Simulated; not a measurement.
# Mg2K2Ge2, PBE: a self-consistent calculation at fixed positions

Program: an electronic-structure code (development build), plane waves with its own PAW datasets. The cell is a known structure type with other elements put in, then strained and with its atoms displaced. It was generated, and needn't be a real material.

## Input

Lengths are in Å, energies in eV and positions fractional. Keys for the starting density, mixing and convergence are left out.

```yaml
crystal:
  lattice:
    - [4.762575, -0.017884, -0.042024]
    - [-0.017884, 4.803822, 0.087983]
    - [-0.069001, 0.144464, 7.945287]
  atoms:
    - { symbol: Mg, position: [0.048182, 0.042103, 0.977332] }
    - { symbol: Mg, position: [0.575962, 0.440243, 0.994342] }
    - { symbol: K, position: [0.536077, 0.899212, 0.651906] }
    - { symbol: K, position: [0.958122, 0.522853, 0.373003] }
    - { symbol: Ge, position: [0.459073, 0.983936, 0.175715] }
    - { symbol: Ge, position: [0.994531, 0.49792, 0.709718] }
kpoints:
  mp_grid: { grid: [4, 4, 3], shift: [0.0, 0.5, 0.5] }
magnetization:
  spin_polarized: false
scf:
  occupations: { method: fermi_dirac, width: 0.0747 }
  lower_state_search: "off"
hamiltonian:
  pseudopotentials: { kind: paw }
  xc: pbe
basis:
  ecutwfc: 420
```

## Result

- Free energy: -15512.0765 eV per cell, -2585.3461 eV per atom (its zero depends on the PAW datasets)
- Energy extrapolated to zero smearing: -15512.0270 eV per cell
- Valence electrons: 66
- k-points at the start of the run: 24
- Spin: not polarised

Electrons near each atom are the smooth valence density's integral over a sphere (radii in Å: Mg 1.40, K 1.40, Ge 1.40). The spheres may overlap, only waves up to 11 Å⁻¹ are summed, and the values aren't ionic charges.

| Atom | Electrons |
|---|---|
| Mg 1 | 8.89 |
| Mg 2 | 8.86 |
| K 3 | 7.90 |
| K 4 | 7.91 |
| Ge 5 | 12.80 |
| Ge 6 | 12.73 |

Long-wave Fourier components of the smooth valence density, as its integral over the cell times exp(-iG·r), in electrons:

| h k l | d, Å | Re | Im |
|---|---|---|---|
| 0 0 1 | 7.940 | 10.9 | 3.46 |
| 0 1 0 | 4.801 | -0.98 | 0.78 |
| 1 0 0 | 4.762 | 0.82 | 2.01 |
| 0 1 1 | 4.176 | 8.77 | -18.9 |
| 1 0 -1 | 4.115 | -5.27 | -14.2 |
| 1 0 1 | 4.053 | -10.7 | 10.1 |
| 0 1 -1 | 4.044 | 10.3 | 4.27 |
| 0 0 2 | 3.970 | -3.22 | -11.3 |
| 1 -1 0 | 3.393 | -17.0 | -5.76 |
| 1 1 0 | 3.369 | -16.9 | -11.7 |
| 1 -1 -1 | 3.164 | 21.0 | -8.23 |
| 1 1 1 | 3.116 | 17.0 | -4.76 |
| 0 1 2 | 3.116 | 5.16 | -16.7 |
| 1 1 -1 | 3.087 | 18.5 | -4.01 |

This state isn't known to be the ground state.
